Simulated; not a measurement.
# ZnCa2I2, r2SCAN: a self-consistent calculation at fixed positions

Program: an electronic-structure code (development build), plane waves with its own PAW datasets. The cell is a known structure type with other elements put in, then strained and with its atoms displaced. It was generated, and needn't be a real material.

## Input

Lengths are in Å, energies in eV and positions fractional. Keys for the starting density, mixing and convergence are left out.

```yaml
crystal:
  lattice:
    - [-0.025805, 4.381615, 0.165859]
    - [4.493482, -0.025805, 0.03537]
    - [2.171369, 1.884966, -7.552206]
  atoms:
    - { symbol: Zn, position: [0.972687, 0.015501, 0.988933] }
    - { symbol: Ca, position: [0.299398, 0.347316, 0.318817] }
    - { symbol: Ca, position: [0.690717, 0.678033, 0.678027] }
    - { symbol: I, position: [0.130199, 0.125242, 0.730685] }
    - { symbol: I, position: [0.838184, 0.810946, 0.297506] }
kpoints:
  mp_grid: { grid: [4, 4, 3], shift: [0.0, 0.5, 0.0] }
magnetization:
  spin_polarized: false
scf:
  occupations: { method: fermi_dirac }
  lower_state_search: "off"
hamiltonian:
  pseudopotentials: { kind: paw }
  xc: r2scan
basis:
  ecutwfc: 500
```

## Result

- Free energy: -22022.6750 eV per cell, -4404.5350 eV per atom (its zero depends on the PAW datasets)
- Energy extrapolated to zero smearing: -22022.6182 eV per cell
- Valence electrons: 66
- k-points at the start of the run: 24
- Spin: not polarised

Electrons near each atom are the smooth valence density's integral over a sphere (radii in Å: Zn 1.40, Ca 1.40, I 1.40). The spheres may overlap, only waves up to 11 Å⁻¹ are summed, and the values aren't ionic charges.

| Atom | Electrons |
|---|---|
| Zn 1 | 12.04 |
| Ca 2 | 8.46 |
| Ca 3 | 8.51 |
| I 4 | 15.58 |
| I 5 | 15.29 |

Long-wave Fourier components of the smooth valence density, as its integral over the cell times exp(-iG·r), in electrons:

| h k l | d, Å | Re | Im |
|---|---|---|---|
| 0 0 1 | 7.636 | -2.71 | 1.27 |
| 0 1 0 | 4.330 | 16.5 | 2.44 |
| 0 1 1 | 4.291 | 19.7 | 2.28 |
| 1 0 0 | 4.290 | 20.4 | 3.15 |
| 1 0 1 | 4.121 | 15.8 | 2.11 |
| 0 0 2 | 3.818 | -20.2 | 4.97 |
| 1 0 -1 | 3.449 | 1.34 | -2.62 |
| 0 1 -1 | 3.397 | 1.10 | -8.64 |
| 0 1 2 | 3.341 | 2.21 | -0.85 |
| 1 0 2 | 3.198 | 0.53 | 4.74 |
| 1 -1 0 | 3.153 | 40.5 | 1.44 |
| 1 1 1 | 3.114 | 39.7 | 5.08 |
| 1 -1 -1 | 2.960 | -1.15 | 1.00 |
| 1 1 0 | 2.952 | -5.03 | -1.01 |

This state isn't known to be the ground state.
